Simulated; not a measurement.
# Ba2Fe4S6, r2SCAN: a self-consistent calculation at fixed positions

Program: an electronic-structure code (development build), plane waves with its own PAW datasets. The cell is disordered. It was generated, and needn't be a real material.

## Input

Lengths are in Å, energies in eV and positions fractional. Keys for the starting density, mixing and convergence are left out.

```yaml
crystal:
  lattice:
    - [5.575163, -0.760172, -0.548963]
    - [-0.377868, 6.795903, 0.94523]
    - [-0.81667, -0.932637, 7.098625]
  atoms:
    - { symbol: Ba, position: [0.548274, 0.23562, 0.33885] }
    - { symbol: Ba, position: [0.994478, 0.350273, 0.005347] }
    - { symbol: Fe, position: [0.180966, 0.710136, 0.737377] }
    - { symbol: Fe, position: [0.59021, 0.531946, 0.700094] }
    - { symbol: Fe, position: [0.781772, 0.914339, 0.61743] }
    - { symbol: Fe, position: [0.103834, 0.86297, 0.388562] }
    - { symbol: S, position: [0.197697, 0.509741, 0.44074] }
    - { symbol: S, position: [0.447954, 0.656953, 0.219018] }
    - { symbol: S, position: [0.14777, 0.877091, 0.043239] }
    - { symbol: S, position: [0.132018, 0.222696, 0.633962] }
    - { symbol: S, position: [0.513859, 0.119423, 0.753439] }
    - { symbol: S, position: [0.747531, 0.925891, 0.12835] }
kpoints:
  mp_grid: { grid: [4, 3, 3], shift: [0.5, 0.0, 0.5] }
magnetization:
  spin_polarized: false
scf:
  occupations: { method: fermi_dirac }
  lower_state_search: "off"
hamiltonian:
  pseudopotentials: { kind: paw }
  xc: r2scan
basis:
  ecutwfc: 500
```

## Result

- Free energy: -35298.5325 eV per cell, -2941.5444 eV per atom (its zero depends on the PAW datasets)
- Energy extrapolated to zero smearing: -35298.1792 eV per cell
- Valence electrons: 120
- k-points at the start of the run: 18
- Spin: not polarised

Electrons near each atom are the smooth valence density's integral over a sphere (radii in Å: Ba 1.40, Fe 1.40, S 1.32). The spheres may overlap, only waves up to 11 Å⁻¹ are summed, and the values aren't ionic charges.

| Atom | Electrons |
|---|---|
| Ba 1 | 7.41 |
| Ba 2 | 7.40 |
| Fe 3 | 15.13 |
| Fe 4 | 15.11 |
| Fe 5 | 15.13 |
| Fe 6 | 15.20 |
| S 7 | 5.33 |
| S 8 | 5.23 |
| S 9 | 5.17 |
| S 10 | 5.25 |
| S 11 | 5.21 |
| S 12 | 5.20 |

Long-wave Fourier components of the smooth valence density, as its integral over the cell times exp(-iG·r), in electrons:

| h k l | d, Å | Re | Im |
|---|---|---|---|
| 0 0 1 | 7.072 | -23.1 | 19.6 |
| 0 1 0 | 6.730 | 5.32 | 24.2 |
| 1 0 0 | 5.436 | 6.76 | -5.57 |
| 0 1 -1 | 4.938 | 1.03 | 1.10 |
| 0 1 1 | 4.815 | -13.6 | -19.9 |
| 1 0 -1 | 4.774 | 6.50 | 4.54 |
| 1 -1 0 | 4.720 | 4.33 | -4.45 |
| 1 -1 -1 | 4.226 | -7.45 | 2.30 |
| 1 0 1 | 3.960 | -6.81 | -6.02 |
| 1 1 0 | 3.865 | 24.9 | 18.6 |
| 1 -1 1 | 3.682 | -16.3 | 9.36 |
| 1 1 -1 | 3.629 | -6.61 | -15.8 |
| 0 0 2 | 3.536 | -18.2 | -12.8 |
| 0 2 0 | 3.365 | 0.33 | 13.2 |

This state isn't known to be the ground state.
